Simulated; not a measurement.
# Re2Li4Co6, RPBE: a self-consistent calculation at fixed positions

Program: an electronic-structure code (development build), plane waves with its own PAW datasets. The cell is a known structure type with other elements put in, at an estimated volume. It was generated, and needn't be a real material.

## Input

Lengths are in Å, energies in eV and positions fractional. Keys for the starting density, mixing and convergence are left out.

```yaml
crystal:
  lattice:
    - [5.183489, 0.0, 0.0]
    - [-2.5917445, 4.48903429, 0.0]
    - [-2.5917445, 1.49634145, 5.13993365]
  atoms:
    - { symbol: Re, position: [0.0, 0.0, 0.0], spin: 2.0 }
    - { symbol: Re, position: [0.5, 0.5, 0.5], spin: 2.0 }
    - { symbol: Li, position: [0.312, 0.688, 0.936] }
    - { symbol: Li, position: [0.812, 0.188, 0.436] }
    - { symbol: Li, position: [0.169, 0.831, 0.507] }
    - { symbol: Li, position: [0.669, 0.331, 0.007] }
    - { symbol: Co, position: [0.8971, 0.7369, 0.7653], spin: 3.0 }
    - { symbol: Co, position: [0.2631, 0.3949, 0.7653], spin: 3.0 }
    - { symbol: Co, position: [0.6051, 0.1029, 0.7653], spin: 3.0 }
    - { symbol: Co, position: [0.7631, 0.6029, 0.2653], spin: 3.0 }
    - { symbol: Co, position: [0.1051, 0.2369, 0.2653], spin: 3.0 }
    - { symbol: Co, position: [0.3971, 0.8949, 0.2653], spin: 3.0 }
kpoints:
  mp_grid: { grid: [4, 4, 4], shift: [0.0, 0.0, 0.0] }
magnetization:
  spin_polarized: true
scf:
  occupations: { method: gaussian, width: 0.2131 }
hamiltonian:
  pseudopotentials: { kind: paw }
  xc: rpbe
basis:
  ecutwfc: 420
```

## Result

- Free energy: -53351.1106 eV per cell, -4445.9259 eV per atom (its zero depends on the PAW datasets)
- Energy extrapolated to zero smearing: -53350.9830 eV per cell
- Valence electrons: 144
- k-points at the start of the run: 36 (the crystal's symmetry wasn't imposed)
- Spin: collinear, with every site's spin moment under 0.01 μB

Electrons near each atom are the smooth valence density's integral over a sphere (radii in Å: Re 1.40, Li 1.40, Co 1.39). The spheres may overlap, only waves up to 11 Å⁻¹ are summed, and the values aren't ionic charges.

| Atom | Electrons |
|---|---|
| Re 1 | 15.25 |
| Re 2 | 15.25 |
| Li 3 | 4.42 |
| Li 4 | 4.42 |
| Li 5 | 4.63 |
| Li 6 | 4.63 |
| Co 7 | 17.71 |
| Co 8 | 17.71 |
| Co 9 | 17.71 |
| Co 10 | 17.71 |
| Co 11 | 17.71 |
| Co 12 | 17.71 |

Long-wave Fourier components of the smooth valence density, as its integral over the cell times exp(-iG·r), in electrons:

| h k l | d, Å | Re | Im |
|---|---|---|---|
| 1 0 -1 | 3.879 | 21.1 | 3.35 |
| 1 -1 0 | 3.879 | 21.1 | -3.35 |
| 0 1 1 | 3.879 | 21.1 | -3.35 |
| 0 1 -1 | 2.925 | 8.64 | 1.69 |
| 1 0 1 | 2.925 | 8.64 | -1.69 |
| 1 -1 -2 | 2.925 | 8.64 | 1.69 |
| 1 1 0 | 2.592 | -13.4 | 0.00 |
| 1 -2 -1 | 2.592 | -13.4 | 0.00 |
| 2 -1 -1 | 2.592 | -13.4 | 0.00 |
| 0 0 2 | 2.570 | -48.7 | 15.5 |
| 1 1 -1 | 2.314 | 54.6 | 5.28 |
| 1 -2 0 | 2.314 | -54.6 | 5.28 |
| 2 -1 0 | 2.314 | 54.6 | -5.28 |
| 2 -1 -2 | 2.314 | -54.6 | -5.28 |

This state isn't known to be the ground state.
